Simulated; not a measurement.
# Ca4H4Br4, r2SCAN: a self-consistent calculation at fixed positions

Program: an electronic-structure code (development build), plane waves with its own PAW datasets. The cell is a known structure type with other elements put in, at an estimated volume, with no exact symmetry. It was generated, and needn't be a real material.

## Input

Lengths are in Å, energies in eV and positions fractional. Keys for the starting density, mixing and convergence are left out.

```yaml
crystal:
  lattice:
    - [7.60311917, -0.01763538, 0.00323352]
    - [-0.00881769, 3.79008324, -0.00227641]
    - [0.00331478, -0.00466919, 7.77089202]
  atoms:
    - { symbol: Ca, position: [0.998614, 0.454641, 0.118857] }
    - { symbol: Ca, position: [0.51583, 0.480545, 0.151019] }
    - { symbol: Ca, position: [0.239667, 0.96285, 0.849767] }
    - { symbol: Ca, position: [0.759985, 0.023478, 0.849207] }
    - { symbol: H, position: [0.00481, 0.006963, 0.004994] }
    - { symbol: H, position: [0.494096, 0.94087, 0.000998] }
    - { symbol: H, position: [0.23823, 0.49456, 0.984183] }
    - { symbol: H, position: [0.721495, 0.533602, 0.009328] }
    - { symbol: Br, position: [0.014336, 0.534433, 0.668145] }
    - { symbol: Br, position: [0.483912, 0.463455, 0.648592] }
    - { symbol: Br, position: [0.266212, 0.008717, 0.361184] }
    - { symbol: Br, position: [0.778787, 0.094019, 0.321429] }
kpoints:
  mp_grid: { grid: [3, 5, 3], shift: [0.5, 0.0, 0.0] }
magnetization:
  spin_polarized: false
scf:
  occupations: { method: fermi_dirac }
  lower_state_search: "off"
hamiltonian:
  pseudopotentials: { kind: paw }
  xc: r2scan
basis:
  ecutwfc: 500
```

## Result

- Free energy: -18538.2478 eV per cell, -1544.8540 eV per atom (its zero depends on the PAW datasets)
- Energy extrapolated to zero smearing: -18538.2478 eV per cell
- Valence electrons: 72
- k-points at the start of the run: 23
- Spin: not polarised

Electrons near each atom are the smooth valence density's integral over a sphere (radii in Å: Ca 1.40, H 0.66, Br 1.40). The spheres may overlap, only waves up to 11 Å⁻¹ are summed, and the values aren't ionic charges.

| Atom | Electrons |
|---|---|
| Ca 1 | 8.58 |
| Ca 2 | 8.50 |
| Ca 3 | 8.52 |
| Ca 4 | 8.41 |
| H 5 | 0.75 |
| H 6 | 0.70 |
| H 7 | 0.72 |
| H 8 | 0.73 |
| Br 9 | 6.17 |
| Br 10 | 6.13 |
| Br 11 | 6.11 |
| Br 12 | 6.19 |

Long-wave Fourier components of the smooth valence density, as its integral over the cell times exp(-iG·r), in electrons:

| h k l | d, Å | Re | Im |
|---|---|---|---|
| 0 0 1 | 7.771 | 12.6 | 1.16 |
| 1 0 0 | 7.603 | 1.49 | -0.46 |
| 1 0 1 | 5.437 | 4.58 | 3.82 |
| 1 0 -1 | 5.432 | -0.14 | 0.43 |
| 0 0 2 | 3.885 | -8.93 | -0.44 |
| 2 0 0 | 3.801 | 0.25 | 0.70 |
| 0 1 0 | 3.790 | -0.50 | -4.24 |
| 1 0 2 | 3.461 | 2.16 | -0.62 |
| 1 0 -2 | 3.459 | -0.17 | -2.53 |
| 2 0 1 | 3.416 | 1.69 | -9.58 |
| 2 0 -1 | 3.414 | 0.03 | 5.17 |
| 0 1 -1 | 3.408 | 3.55 | -7.25 |
| 0 1 1 | 3.405 | -4.92 | 7.49 |
| 1 -1 0 | 3.398 | -2.74 | -0.51 |

This state isn't known to be the ground state.
